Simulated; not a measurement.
# Hf2, PBE: a self-consistent calculation at fixed positions

Program: an electronic-structure code (development build), plane waves with its own PAW datasets. The cell is a known structure type with other elements put in, at an estimated volume. It was generated, and needn't be a real material.

## Input

Lengths are in Å, energies in eV and positions fractional. Keys for the starting density, mixing and convergence are left out.

```yaml
crystal:
  lattice:
    - [2.823345, 0.0, 0.0]
    - [1.411668, 2.445092, 0.0]
    - [0.0, 0.0, 5.324357]
  atoms:
    - { symbol: Hf, position: [0.66666, 0.66667, 0.25] }
    - { symbol: Hf, position: [0.33333, 0.33333, 0.75] }
kpoints:
  mp_grid: { grid: [7, 7, 4], shift: [0.0, 0.0, 0.5] }
magnetization:
  spin_polarized: false
scf:
  occupations: { method: fermi_dirac, width: 0.0268 }
  lower_state_search: "off"
hamiltonian:
  pseudopotentials: { kind: paw }
  xc: pbe
basis:
  ecutwfc: 420
```

## Result

- Free energy: -31441.7996 eV per cell, -15720.8998 eV per atom (its zero depends on the PAW datasets)
- Energy extrapolated to zero smearing: -31441.7971 eV per cell
- Valence electrons: 52
- k-points at the start of the run: 16
- Spin: not polarised

Electrons near each atom are the smooth valence density's integral over a sphere (radii in Å: Hf 1.40). The spheres may overlap, only waves up to 11 Å⁻¹ are summed, and the values aren't ionic charges.

| Atom | Electrons |
|---|---|
| Hf 1 | 24.46 |
| Hf 2 | 24.46 |

Long-wave Fourier components of the smooth valence density, as its integral over the cell times exp(-iG·r), in electrons:

| h k l | d, Å | Re | Im |
|---|---|---|---|
| 0 0 2 | 2.662 | -32.0 | 0.00 |
| 1 0 0 | 2.445 | -14.9 | 0.00 |
| 0 1 0 | 2.445 | -14.9 | 0.00 |
| 1 1 0 | 2.445 | -14.9 | 0.00 |
| 0 1 1 | 2.222 | 23.5 | 0.00 |
| 0 1 -1 | 2.222 | -23.5 | 0.00 |
| 1 0 1 | 2.222 | 23.5 | 0.00 |
| 1 0 -1 | 2.222 | -23.5 | 0.00 |
| 1 1 1 | 2.222 | -23.5 | 0.00 |
| 1 1 -1 | 2.222 | 23.5 | 0.00 |
| 0 1 2 | 1.801 | 10.7 | 0.00 |
| 0 1 -2 | 1.801 | 10.7 | 0.00 |
| 1 0 2 | 1.801 | 10.7 | 0.00 |
| 1 0 -2 | 1.801 | 10.7 | 0.00 |

This state isn't known to be the ground state.
